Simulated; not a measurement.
# As2, a composed functional: a self-consistent calculation at fixed positions

Program: an electronic-structure code (development build), plane waves with its own PAW datasets. The system is an isolated atom, molecule or cluster in a periodic box.

## Input

Lengths are in Å, energies in eV and positions fractional. Keys for the starting density, mixing and convergence are left out.

```yaml
crystal:
  lattice:
    - [12.79539, 0.0, 0.0]
    - [0.0, 8.781059, 0.0]
    - [0.0, 0.0, 13.074207]
  atoms:
    - { symbol: As, position: [0.035193, 0.265049, 0.480535] }
    - { symbol: As, position: [0.889716, 0.304334, 0.66071] }
kpoints:
  mp_grid: { grid: [1, 1, 1], shift: [0.0, 0.0, 0.0] }
magnetization:
  spin_polarized: false
scf:
  occupations: { method: fermi_dirac }
  lower_state_search: "off"
hamiltonian:
  pseudopotentials: { kind: paw }
  xc:
    exchange: { pbe: { weight: 1.0, kappa: 0.781, mu: 0.1736 } }
    correlation: pbesol
basis:
  ecutwfc: 420
```

## Result

- Free energy: -9672.5931 eV per cell, -4836.2966 eV per atom (its zero depends on the PAW datasets)
- Energy extrapolated to zero smearing: -9672.5642 eV per cell
- Valence electrons: 30
- k-points at the start of the run: 1
- Spin: not polarised

Electrons near each atom are the smooth valence density's integral over a sphere (radii in Å: As 1.40). The spheres may overlap, only waves up to 11 Å⁻¹ are summed, and the values aren't ionic charges.

| Atom | Electrons |
|---|---|
| As 1 | 13.42 |
| As 2 | 13.42 |

Long-wave Fourier components of the smooth valence density, as its integral over the cell times exp(-iG·r), in electrons:

| h k l | d, Å | Re | Im |
|---|---|---|---|
| 0 0 1 | 13.074 | -22.3 | 10.6 |
| 1 0 0 | 12.795 | 25.5 | 6.12 |
| 1 0 1 | 9.145 | -27.6 | 5.82 |
| 1 0 -1 | 9.145 | -11.6 | -9.39 |
| 0 1 0 | 8.781 | -6.06 | -27.4 |
| 0 1 1 | 7.290 | 13.1 | 16.8 |
| 0 1 -1 | 7.290 | -5.57 | 24.3 |
| 1 1 0 | 7.240 | 0.47 | -26.0 |
| 1 -1 0 | 7.240 | -10.1 | 20.7 |
| 0 0 2 | 6.537 | 7.33 | -9.00 |
| 2 0 0 | 6.398 | 14.7 | 7.50 |
| 1 1 1 | 6.334 | 10.8 | 23.8 |
| 1 1 -1 | 6.334 | -7.47 | 15.0 |
| 1 -1 1 | 6.334 | 0.27 | -26.8 |

This state isn't known to be the ground state.
